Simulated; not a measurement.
# Si2Zn2Cr2, a composed functional: a self-consistent calculation at fixed positions

Program: an electronic-structure code (development build), plane waves with its own PAW datasets. The cell is a known structure type with other elements put in, at an estimated volume. It was generated, and needn't be a real material.

## Input

Lengths are in Å, energies in eV and positions fractional. Keys for the starting density, mixing and convergence are left out.

```yaml
crystal:
  lattice:
    - [3.867943, 0.0, 0.0]
    - [-1.933972, 3.349738, 0.0]
    - [0.0, 0.0, 6.837519]
  atoms:
    - { symbol: Si, position: [0.3333, 0.6667, 0.75] }
    - { symbol: Si, position: [0.6666, 0.3333, 0.25] }
    - { symbol: Zn, position: [0.3333, 0.6667, 0.25] }
    - { symbol: Zn, position: [0.6666, 0.3333, 0.75] }
    - { symbol: Cr, position: [0.0, 0.0, 0.0] }
    - { symbol: Cr, position: [0.0, 0.0, 0.5] }
kpoints:
  mp_grid: { grid: [5, 5, 3], shift: [0.0, 0.0, 0.5] }
magnetization:
  spin_polarized: false
scf:
  occupations: { method: fermi_dirac }
  lower_state_search: "off"
hamiltonian:
  pseudopotentials: { kind: paw }
  xc: { exchange: r2scan, correlation: pbe }
basis:
  ecutwfc: 500
```

## Result

- Free energy: -14688.2492 eV per cell, -2448.0415 eV per atom (its zero depends on the PAW datasets)
- Energy extrapolated to zero smearing: -14688.1165 eV per cell
- Valence electrons: 60
- k-points at the start of the run: 18
- Spin: not polarised

Electrons near each atom are the smooth valence density's integral over a sphere (radii in Å: Si 1.40, Zn 1.40, Cr 1.40). The spheres may overlap, only waves up to 11 Å⁻¹ are summed, and the values aren't ionic charges.

| Atom | Electrons |
|---|---|
| Si 1 | 3.67 |
| Si 2 | 3.67 |
| Zn 3 | 11.91 |
| Zn 4 | 11.91 |
| Cr 5 | 13.04 |
| Cr 6 | 13.04 |

Long-wave Fourier components of the smooth valence density, as its integral over the cell times exp(-iG·r), in electrons:

| h k l | d, Å | Re | Im |
|---|---|---|---|
| 0 0 2 | 3.419 | -0.71 | 0.00 |
| 0 1 0 | 3.350 | 9.64 | 0.00 |
| 1 0 0 | 3.350 | 9.63 | 0.00 |
| 1 -1 0 | 3.350 | 9.63 | 0.00 |
| 0 1 1 | 3.008 | 12.8 | 0.00 |
| 0 1 -1 | 3.008 | -12.8 | 0.00 |
| 1 0 1 | 3.008 | -12.8 | 0.00 |
| 1 0 -1 | 3.008 | 12.8 | 0.00 |
| 1 -1 1 | 3.008 | 12.8 | 0.00 |
| 1 -1 -1 | 3.008 | -12.8 | 0.00 |
| 0 1 2 | 2.393 | 23.4 | 0.00 |
| 0 1 -2 | 2.393 | 23.4 | 0.00 |
| 1 0 2 | 2.393 | 23.4 | 0.00 |
| 1 0 -2 | 2.393 | 23.4 | 0.00 |

This state isn't known to be the ground state.
